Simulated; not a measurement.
# O2Sr2Ag2, a composed functional: a self-consistent calculation at fixed positions

Program: an electronic-structure code (development build), plane waves with its own PAW datasets. The cell is a known structure type with other elements put in, then strained and with its atoms displaced. It was generated, and needn't be a real material.

## Input

Lengths are in Å, energies in eV and positions fractional. Keys for the starting density, mixing and convergence are left out.

```yaml
crystal:
  lattice:
    - [4.05816, 0.012141, -0.035057]
    - [-2.018566, 3.514974, 0.03013]
    - [-0.065439, 0.02716, 7.605853]
  atoms:
    - { symbol: O, position: [0.348865, 0.654765, 0.255786] }
    - { symbol: O, position: [0.656864, 0.337248, 0.753329] }
    - { symbol: Sr, position: [0.001036, 0.976675, 0.998882] }
    - { symbol: Sr, position: [0.997506, 0.987308, 0.495527] }
    - { symbol: Ag, position: [0.326996, 0.674183, 0.752533] }
    - { symbol: Ag, position: [0.661327, 0.321661, 0.253129] }
kpoints:
  mp_grid: { grid: [5, 5, 3], shift: [0.5, 0.0, 0.0] }
magnetization:
  spin_polarized: false
scf:
  occupations: { method: fermi_dirac, width: 0.0768 }
  lower_state_search: "off"
hamiltonian:
  pseudopotentials: { kind: paw }
  xc: { exchange: { b88: 0.77, rpw86: 0.23 }, correlation: lda }
basis:
  ecutwfc: 420
```

## Result

- Free energy: -23703.3693 eV per cell, -3950.5616 eV per atom (its zero depends on the PAW datasets)
- Energy extrapolated to zero smearing: -23703.3325 eV per cell
- Valence electrons: 70
- k-points at the start of the run: 38
- Spin: not polarised

Electrons near each atom are the smooth valence density's integral over a sphere (radii in Å: O 0.95, Sr 1.40, Ag 1.40). The spheres may overlap, only waves up to 11 Å⁻¹ are summed, and the values aren't ionic charges.

| Atom | Electrons |
|---|---|
| O 1 | 5.55 |
| O 2 | 5.54 |
| Sr 3 | 8.12 |
| Sr 4 | 8.12 |
| Ag 5 | 18.23 |
| Ag 6 | 18.25 |

Long-wave Fourier components of the smooth valence density, as its integral over the cell times exp(-iG·r), in electrons:

| h k l | d, Å | Re | Im |
|---|---|---|---|
| 0 0 1 | 7.605 | -0.15 | -0.18 |
| 0 0 2 | 3.802 | -27.8 | 2.05 |
| 1 0 0 | 3.525 | -8.53 | -0.35 |
| 0 1 0 | 3.521 | -6.97 | 0.95 |
| 1 -1 0 | 3.507 | -8.43 | -1.39 |
| 1 0 -1 | 3.212 | -15.2 | -1.17 |
| 1 -1 -1 | 3.207 | 13.4 | 0.69 |
| 0 1 1 | 3.204 | -15.8 | 0.31 |
| 0 1 -1 | 3.186 | 15.8 | 0.74 |
| 1 0 1 | 3.184 | 15.2 | 0.57 |
| 1 -1 1 | 3.162 | -13.2 | -1.29 |
| 1 -1 -2 | 2.602 | 23.3 | -0.32 |
| 1 0 -2 | 2.600 | 23.4 | 0.76 |
| 0 1 2 | 2.593 | 22.0 | 0.76 |

This state isn't known to be the ground state.
